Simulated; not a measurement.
# Fe2Cl4, PBE: a self-consistent calculation at fixed positions

Program: an electronic-structure code (development build), plane waves with its own PAW datasets. The cell is a known structure type with other elements put in, at an estimated volume. It was generated, and needn't be a real material.

## Input

Lengths are in Å, energies in eV and positions fractional. Keys for the starting density, mixing and convergence are left out.

```yaml
crystal:
  lattice:
    - [5.94333593, 0.0, 0.0]
    - [0.0, 5.94333593, 0.0]
    - [0.0, 0.0, 3.90686184]
  atoms:
    - { symbol: Fe, position: [0.0, 0.0, 0.0], spin: 4.0 }
    - { symbol: Fe, position: [0.5, 0.5, 0.5], spin: -4.0 }
    - { symbol: Cl, position: [0.304, 0.304, 0.0] }
    - { symbol: Cl, position: [0.696, 0.696, 0.0] }
    - { symbol: Cl, position: [0.804, 0.196, 0.5] }
    - { symbol: Cl, position: [0.196, 0.804, 0.5] }
kpoints:
  mp_grid: { grid: [3, 3, 5], shift: [0.5, 0.5, 0.5] }
magnetization:
  spin_polarized: true
scf:
  occupations: { method: gaussian, width: 0.0111 }
hamiltonian:
  pseudopotentials: { kind: paw }
  xc: pbe
basis:
  ecutwfc: 420
```

## Result

- Free energy: -13282.7689 eV per cell, -2213.7948 eV per atom (its zero depends on the PAW datasets)
- Energy extrapolated to zero smearing: -13282.7689 eV per cell
- Valence electrons: 60
- k-points at the start of the run: 12
- Spin: collinear
- Total spin moment of the cell: about 0.0 μB

Electrons near each atom are the smooth valence density's integral over a sphere (radii in Å: Fe 1.40, Cl 1.28). The spheres may overlap, only waves up to 11 Å⁻¹ are summed, and the values aren't ionic charges. The spin moments are the program's own, from other spheres that don't overlap.

| Atom | Electrons | Spin moment, μB |
|---|---|---|
| Fe 1 | 14.90 | 3.46 |
| Fe 2 | 14.91 | -3.46 |
| Cl 3 | 6.21 | -0.02 |
| Cl 4 | 6.21 | -0.02 |
| Cl 5 | 6.21 | 0.02 |
| Cl 6 | 6.21 | 0.02 |

Long-wave Fourier components of the smooth valence density, as the integral over the cell of the density times exp(-iG·r), in electrons:

| h k l | d, Å | Re | Im |
|---|---|---|---|
| 1 1 0 | 4.203 | 28.1 | 0.00 |
| 1 -1 0 | 4.203 | 28.1 | 0.00 |
| 0 1 1 | 3.265 | 18.3 | 0.00 |
| 0 1 -1 | 3.265 | 18.3 | 0.00 |
| 1 0 1 | 3.265 | 18.3 | 0.00 |
| 1 0 -1 | 3.265 | 18.3 | 0.00 |
| 0 2 0 | 2.972 | 11.8 | 0.00 |
| 2 0 0 | 2.972 | 11.8 | 0.00 |
| 1 1 1 | 2.861 | -11.5 | 0.00 |
| 1 1 -1 | 2.861 | -11.5 | 0.00 |
| 1 -1 1 | 2.861 | 11.5 | 0.00 |
| 1 -1 -1 | 2.861 | 11.5 | 0.00 |
| 1 2 0 | 2.658 | 6.97 | 0.00 |
| 1 -2 0 | 2.658 | -6.97 | 0.00 |

This state isn't known to be the ground state.
